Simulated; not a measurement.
# SnNiY, PBE: a self-consistent calculation at fixed positions

Program: an electronic-structure code (development build), plane waves with its own PAW datasets. The cell is a known structure type with other elements put in, at an estimated volume. It was generated, and needn't be a real material.

## Input

Lengths are in Å, energies in eV and positions fractional. Keys for the starting density, mixing and convergence are left out.

```yaml
crystal:
  lattice:
    - [0.0, 3.239765, 3.239765]
    - [3.239765, 0.0, 3.239765]
    - [3.239765, 3.239765, 0.0]
  atoms:
    - { symbol: Sn, position: [0.25, 0.25, 0.25] }
    - { symbol: Ni, position: [0.5, 0.5, 0.5] }
    - { symbol: "Y", position: [0.0, 0.0, 0.0] }
kpoints:
  mp_grid: { grid: [5, 5, 5], shift: [0.0, 0.0, 0.0] }
magnetization:
  spin_polarized: false
scf:
  occupations: { method: fermi_dirac, width: 0.0441 }
  lower_state_search: "off"
hamiltonian:
  pseudopotentials: { kind: paw }
  xc: pbe
basis:
  ecutwfc: 420
```

## Result

- Free energy: -15712.7703 eV per cell, -5237.5901 eV per atom (its zero depends on the PAW datasets)
- Energy extrapolated to zero smearing: -15712.7549 eV per cell
- Valence electrons: 43
- k-points at the start of the run: 10
- Spin: not polarised

Electrons near each atom are the smooth valence density's integral over a sphere (radii in Å: Sn 1.40, Ni 1.38, Y 1.40). The spheres may overlap, only waves up to 11 Å⁻¹ are summed, and the values aren't ionic charges.

| Atom | Electrons |
|---|---|
| Sn 1 | 12.61 |
| Ni 2 | 17.30 |
| Y 3 | 9.03 |

Long-wave Fourier components of the smooth valence density, as the integral over the cell of the density times exp(-iG·r), in electrons:

| h k l | d, Å | Re | Im |
|---|---|---|---|
| 0 1 0 | 3.741 | -8.41 | -9.65 |
| 1 0 0 | 3.741 | -8.41 | -9.65 |
| 0 0 1 | 3.741 | -8.41 | -9.65 |
| 1 1 1 | 3.741 | -8.41 | 9.65 |
| 1 1 0 | 3.240 | 11.0 | 0.00 |
| 0 1 1 | 3.240 | 11.0 | 0.00 |
| 1 0 1 | 3.240 | 11.0 | 0.00 |
| 0 1 -1 | 2.291 | 21.4 | 0.00 |
| 1 0 -1 | 2.291 | 21.4 | 0.00 |
| 1 -1 0 | 2.291 | 21.4 | 0.00 |
| 1 2 1 | 2.291 | 21.4 | 0.00 |
| 2 1 1 | 2.291 | 21.4 | 0.00 |
| 1 1 2 | 2.291 | 21.4 | 0.00 |
| 1 -1 1 | 1.954 | -7.51 | -4.96 |

This state isn't known to be the ground state. Spin polarisation was switched off, and a magnetic state may lie much lower.
